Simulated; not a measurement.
# Au4Cl4, revPBE: a self-consistent calculation at fixed positions

Program: an electronic-structure code (development build), plane waves with its own PAW datasets. The cell is a known structure type with other elements put in, then strained and with its atoms displaced. It was generated, and needn't be a real material.

## Input

Lengths are in Å, energies in eV and positions fractional. Keys for the starting density, mixing and convergence are left out.

```yaml
crystal:
  lattice:
    - [-3.355912, 3.373422, 4.536311]
    - [3.335345, -3.396691, 4.538338]
    - [3.417414, 3.458192, -4.553765]
  atoms:
    - { symbol: Au, position: [0.9911, 0.994759, 0.009245] }
    - { symbol: Au, position: [0.003137, 0.486152, 0.994578] }
    - { symbol: Au, position: [0.502635, 0.006259, 0.508606] }
    - { symbol: Au, position: [0.00707, 0.005326, 0.506645] }
    - { symbol: Cl, position: [0.443464, 0.19096, 0.253084] }
    - { symbol: Cl, position: [0.177235, 0.437179, 0.754519] }
    - { symbol: Cl, position: [0.571343, 0.81598, 0.740375] }
    - { symbol: Cl, position: [0.826129, 0.56497, 0.265174] }
kpoints:
  mp_grid: { grid: [4, 4, 4], shift: [0.0, 0.5, 0.5] }
magnetization:
  spin_polarized: false
scf:
  occupations: { method: fermi_dirac }
  lower_state_search: "off"
hamiltonian:
  pseudopotentials: { kind: paw }
  xc: revpbe
basis:
  ecutwfc: 420
```

## Result

- Free energy: -56968.0392 eV per cell, -7121.0049 eV per atom (its zero depends on the PAW datasets)
- Energy extrapolated to zero smearing: -56968.0391 eV per cell
- Valence electrons: 104
- k-points at the start of the run: 32
- Spin: not polarised

Electrons near each atom are the smooth valence density's integral over a sphere (radii in Å: Au 1.40, Cl 1.28). The spheres may overlap, only waves up to 11 Å⁻¹ are summed, and the values aren't ionic charges.

| Atom | Electrons |
|---|---|
| Au 1 | 17.75 |
| Au 2 | 17.78 |
| Au 3 | 17.75 |
| Au 4 | 17.75 |
| Cl 5 | 6.18 |
| Cl 6 | 6.30 |
| Cl 7 | 6.30 |
| Cl 8 | 6.21 |

Long-wave Fourier components of the smooth valence density, as the integral over the cell of the density times exp(-iG·r), in electrons:

| h k l | d, Å | Re | Im |
|---|---|---|---|
| 0 1 -1 | 5.471 | -26.2 | -0.42 |
| 1 0 0 | 5.444 | 27.0 | 0.58 |
| 1 0 -1 | 5.429 | 26.8 | 0.75 |
| 0 1 0 | 5.405 | 26.2 | -2.08 |
| 0 0 1 | 4.846 | -0.78 | 1.10 |
| 1 -1 0 | 4.759 | -0.52 | 1.45 |
| 1 1 -1 | 4.537 | -0.14 | 3.14 |
| 1 -1 1 | 3.415 | -16.0 | 1.32 |
| 1 -1 -1 | 3.376 | 15.9 | 3.56 |
| 1 1 -2 | 3.323 | 11.3 | 1.93 |
| 1 1 0 | 3.301 | -11.5 | 0.48 |
| 0 2 -1 | 3.284 | 10.8 | 3.84 |
| 2 0 -1 | 3.283 | -11.9 | 1.97 |
| 0 1 -2 | 2.914 | 25.7 | 3.75 |

This state isn't known to be the ground state.
